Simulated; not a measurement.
# Ge2Hg2S8Li4, r2SCAN: a self-consistent calculation at fixed positions

Program: an electronic-structure code (development build), plane waves with its own PAW datasets. The cell is a known structure type with other elements put in, at an estimated volume. It was generated, and needn't be a real material.

## Input

Lengths are in Å, energies in eV and positions fractional. Keys for the starting density, mixing and convergence are left out.

```yaml
crystal:
  lattice:
    - [6.305133, 0.0, 0.0]
    - [0.0, 6.62176, 0.0]
    - [-0.097079, 0.0, 7.945523]
  atoms:
    - { symbol: Ge, position: [0.8108, 0.3221, 0.0222] }
    - { symbol: Ge, position: [0.3108, 0.6779, 0.5222] }
    - { symbol: Hg, position: [0.3098, 0.1776, 0.7667] }
    - { symbol: Hg, position: [0.8098, 0.8224, 0.2667] }
    - { symbol: S, position: [0.1709, 0.3152, 0.0132] }
    - { symbol: S, position: [0.6709, 0.6848, 0.5132] }
    - { symbol: S, position: [0.6824, 0.1812, 0.7831] }
    - { symbol: S, position: [0.1824, 0.8188, 0.2831] }
    - { symbol: S, position: [0.6945, 0.648, 0.0291] }
    - { symbol: S, position: [0.1945, 0.352, 0.5291] }
    - { symbol: S, position: [0.6965, 0.1572, 0.2561] }
    - { symbol: S, position: [0.1965, 0.8428, 0.7561] }
    - { symbol: Li, position: [0.307, 0.173, 0.287] }
    - { symbol: Li, position: [0.807, 0.827, 0.787] }
    - { symbol: Li, position: [0.314, 0.672, 0.995] }
    - { symbol: Li, position: [0.814, 0.328, 0.495] }
kpoints:
  mp_grid: { grid: [3, 3, 3], shift: [0.0, 0.0, 0.5] }
magnetization:
  spin_polarized: false
scf:
  occupations: { method: fermi_dirac }
  lower_state_search: "off"
hamiltonian:
  pseudopotentials: { kind: paw }
  xc: r2scan
basis:
  ecutwfc: 500
```

## Result

- Free energy: -44340.0577 eV per cell, -2771.2536 eV per atom (its zero depends on the PAW datasets)
- Energy extrapolated to zero smearing: -44340.0577 eV per cell
- Valence electrons: 128
- k-points at the start of the run: 10
- Spin: not polarised

Electrons near each atom are the smooth valence density's integral over a sphere (radii in Å: Ge 1.40, Hg 1.40, S 1.32, Li 1.40). The spheres may overlap, only waves up to 11 Å⁻¹ are summed, and the values aren't ionic charges.

| Atom | Electrons |
|---|---|
| Ge 1 | 13.15 |
| Ge 2 | 13.15 |
| Hg 3 | 19.00 |
| Hg 4 | 19.00 |
| S 5 | 5.47 |
| S 6 | 5.47 |
| S 7 | 5.47 |
| S 8 | 5.47 |
| S 9 | 5.51 |
| S 10 | 5.51 |
| S 11 | 5.50 |
| S 12 | 5.50 |
| Li 13 | 2.81 |
| Li 14 | 2.81 |
| Li 15 | 2.81 |
| Li 16 | 2.81 |

Long-wave Fourier components of the smooth valence density, as its integral over the cell times exp(-iG·r), in electrons:

| h k l | d, Å | Re | Im |
|---|---|---|---|
| 0 1 0 | 6.622 | 4.30 | 0.00 |
| 0 1 1 | 5.087 | 23.7 | -21.7 |
| 0 1 -1 | 5.087 | -23.7 | -21.7 |
| 1 0 -1 | 4.968 | -24.2 | 29.1 |
| 1 0 1 | 4.910 | 37.1 | 4.74 |
| 1 1 0 | 4.566 | -7.24 | 2.12 |
| 1 -1 0 | 4.566 | 7.24 | -2.12 |
| 1 1 -1 | 3.974 | -12.9 | -5.12 |
| 1 -1 -1 | 3.974 | -12.9 | -5.12 |
| 0 0 2 | 3.973 | -8.08 | 2.15 |
| 1 1 1 | 3.944 | 6.33 | -12.5 |
| 1 -1 1 | 3.944 | 6.33 | -12.5 |
| 0 1 2 | 3.407 | -36.0 | 8.83 |
| 0 1 -2 | 3.407 | -36.0 | -8.83 |

This state isn't known to be the ground state.
